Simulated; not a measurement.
# Ni5Gd, a composed functional: a self-consistent calculation at fixed positions

Program: an electronic-structure code (development build), plane waves with its own PAW datasets. The cell is a known structure type with other elements put in, at an estimated volume. It was generated, and needn't be a real material.

## Input

Lengths are in Å, energies in eV and positions fractional. Keys for the starting density, mixing and convergence are left out.

```yaml
crystal:
  lattice:
    - [2.410303, 4.174762, 0.0]
    - [-2.410303, 4.174762, 0.0]
    - [0.0, 0.0, 4.026969]
  atoms:
    - { symbol: Ni, position: [0.5, 0.5, 0.5] }
    - { symbol: Ni, position: [0.5, 0.0, 0.5] }
    - { symbol: Ni, position: [0.0, 0.5, 0.5] }
    - { symbol: Ni, position: [0.3333, 0.3334, 0.0] }
    - { symbol: Ni, position: [0.6666, 0.6667, 0.0] }
    - { symbol: Gd, position: [0.0, 0.0, 0.0] }
kpoints:
  mp_grid: { grid: [3, 3, 3], shift: [0, 0, 0] }
magnetization:
  spin_polarized: false
scf:
  occupations: { method: fermi_dirac }
hamiltonian:
  pseudopotentials: { kind: paw }
  xc:
    exchange: pbe
    correlation: pbe
    exx: { coeff: 0.167, omega: 0.279 }
basis:
  ecutwfc: 420
```

## Result

The hybrid ran on the mesh above. Its free energy and density were then corrected to a 4×4×5 mesh, by adding the change that a PBE run showed between the two meshes.

- Free energy: -38517.4253 eV per cell, -6419.5709 eV per atom (its zero depends on the PAW datasets)
- Valence electrons: 108
- Spin: not polarised

Electrons near each atom are the smooth valence density's integral over a sphere (radii in Å: Ni 1.38, Gd 1.40). The spheres may overlap, only waves up to 11 Å⁻¹ are summed, and the values aren't ionic charges.

| Atom | Electrons |
|---|---|
| Ni 1 | 17.98 |
| Ni 2 | 17.97 |
| Ni 3 | 17.97 |
| Ni 4 | 17.95 |
| Ni 5 | 17.95 |
| Gd 6 | 15.93 |

Long-wave Fourier components of the smooth valence density, as its integral over the cell times exp(-iG·r), in electrons:

| h k l | d, Å | Re | Im |
|---|---|---|---|
| 0 1 0 | 4.175 | -17.8 | 0.00 |
| 1 0 0 | 4.175 | -17.8 | 0.00 |
| 1 1 0 | 4.175 | -17.7 | 0.00 |
| 0 0 1 | 4.027 | -2.30 | 0.00 |
| 0 1 1 | 2.898 | 10.2 | 0.00 |
| 0 1 -1 | 2.898 | 10.2 | 0.00 |
| 1 0 1 | 2.898 | 10.2 | 0.00 |
| 1 0 -1 | 2.898 | 10.2 | 0.00 |
| 1 1 1 | 2.898 | 10.2 | 0.00 |
| 1 1 -1 | 2.898 | 10.2 | 0.00 |
| 1 -1 0 | 2.410 | 20.4 | 0.02 |
| 1 2 0 | 2.410 | 20.4 | -0.01 |
| 2 1 0 | 2.410 | 20.4 | 0.01 |
| 0 2 0 | 2.087 | 28.7 | 0.01 |

This state isn't known to be the ground state.
